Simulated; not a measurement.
# Sc2, r2SCAN: a self-consistent calculation at fixed positions

Program: an electronic-structure code (development build), plane waves with its own PAW datasets. The system is an isolated atom, molecule or cluster in a periodic box.

## Input

Lengths are in Å, energies in eV and positions fractional. Keys for the starting density, mixing and convergence are left out.

```yaml
crystal:
  lattice:
    - [14.652953, 0.0, 0.0]
    - [0.0, 10.787389, 0.0]
    - [0.0, 0.0, 9.31147]
  atoms:
    - { symbol: Sc, position: [0.447887, 0.291386, 0.608602] }
    - { symbol: Sc, position: [0.176956, 0.201924, 0.676301] }
kpoints:
  mp_grid: { grid: [1, 1, 1], shift: [0.0, 0.0, 0.0] }
magnetization:
  spin_polarized: false
scf:
  occupations: { method: fermi_dirac }
  lower_state_search: "off"
hamiltonian:
  pseudopotentials: { kind: paw }
  xc: r2scan
basis:
  ecutwfc: 500
```

## Result

- Free energy: -4272.4678 eV per cell, -2136.2339 eV per atom (its zero depends on the PAW datasets)
- Energy extrapolated to zero smearing: -4272.2604 eV per cell
- Valence electrons: 22
- k-points at the start of the run: 1
- Spin: not polarised

Electrons near each atom are the smooth valence density's integral over a sphere (radii in Å: Sc 1.40). The spheres may overlap, only waves up to 11 Å⁻¹ are summed, and the values aren't ionic charges.

| Atom | Electrons |
|---|---|
| Sc 1 | 9.16 |
| Sc 2 | 9.16 |

Long-wave Fourier components of the smooth valence density, as its integral over the cell times exp(-iG·r), in electrons:

| h k l | d, Å | Re | Im |
|---|---|---|---|
| 1 0 0 | 14.653 | -5.36 | -13.0 |
| 0 1 0 | 10.787 | 0.41 | -19.8 |
| 0 0 1 | 9.312 | -12.3 | 15.3 |
| 1 1 0 | 8.687 | -7.94 | 3.09 |
| 1 -1 0 | 8.687 | 15.4 | -6.73 |
| 1 0 1 | 7.859 | 15.0 | 4.38 |
| 1 0 -1 | 7.859 | -4.60 | 8.36 |
| 2 0 0 | 7.327 | 1.72 | -1.71 |
| 0 1 1 | 7.049 | 14.5 | 12.1 |
| 0 1 -1 | 7.049 | -13.3 | 10.2 |
| 1 1 1 | 6.352 | 3.37 | -10.7 |
| 1 1 -1 | 6.352 | 3.68 | 2.12 |
| 1 -1 1 | 6.352 | -4.48 | 16.7 |
| 1 -1 -1 | 6.352 | -11.6 | -6.08 |

This state isn't known to be the ground state.
